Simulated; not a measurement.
# V2N2, PBE: a self-consistent calculation at fixed positions

Program: an electronic-structure code (development build), plane waves with its own PAW datasets. The cell is disordered. It was generated, and needn't be a real material.

## Input

Lengths are in Å, energies in eV and positions fractional. Keys for the starting density, mixing and convergence are left out.

```yaml
crystal:
  lattice:
    - [3.867893, 0.575893, -0.705978]
    - [-0.340239, 3.932515, 0.317622]
    - [-0.007863, 0.096414, 2.751698]
  atoms:
    - { symbol: V, position: [0.40849, 0.523532, 0.610122] }
    - { symbol: V, position: [0.938319, 0.009883, 0.562804] }
    - { symbol: "N", position: [0.031797, 0.391378, 0.00606] }
    - { symbol: "N", position: [0.875781, 0.529741, 0.420034] }
kpoints:
  mp_grid: { grid: [5, 5, 7], shift: [0.0, 0.0, 0.0] }
magnetization:
  spin_polarized: false
scf:
  occupations: { method: fermi_dirac }
  lower_state_search: "off"
hamiltonian:
  pseudopotentials: { kind: paw }
  xc: pbe
basis:
  ecutwfc: 420
```

## Result

- Free energy: -6589.2370 eV per cell, -1647.3093 eV per atom (its zero depends on the PAW datasets)
- Energy extrapolated to zero smearing: -6589.1727 eV per cell
- Valence electrons: 36
- k-points at the start of the run: 88
- Spin: not polarised

Electrons near each atom are the smooth valence density's integral over a sphere (radii in Å: V 1.40, N 1.02). The spheres may overlap, only waves up to 11 Å⁻¹ are summed, and the values aren't ionic charges.

| Atom | Electrons |
|---|---|
| V 1 | 12.65 |
| V 2 | 12.73 |
| N 3 | 5.18 |
| N 4 | 5.24 |

Long-wave Fourier components of the smooth valence density, as its integral over the cell times exp(-iG·r), in electrons:

| h k l | d, Å | Re | Im |
|---|---|---|---|
| 0 1 0 | 3.925 | -6.59 | -0.87 |
| 1 0 0 | 3.903 | 7.30 | 0.23 |
| 1 1 0 | 2.866 | 9.58 | 2.69 |
| 0 0 1 | 2.689 | -12.7 | 6.29 |
| 1 -1 0 | 2.678 | 9.02 | 8.23 |
| 1 0 -1 | 2.431 | -2.83 | 0.50 |
| 0 1 1 | 2.361 | -1.09 | -2.88 |
| 1 -1 -1 | 2.136 | -4.47 | -7.70 |
| 0 1 -1 | 2.099 | -0.48 | -1.79 |
| 1 0 1 | 2.047 | 1.45 | -3.27 |
| 1 1 -1 | 2.004 | -6.57 | -9.74 |
| 0 2 0 | 1.962 | 13.0 | -1.18 |
| 2 0 0 | 1.952 | 7.91 | 10.1 |
| 1 1 1 | 1.921 | -11.6 | 2.67 |

This state isn't known to be the ground state.
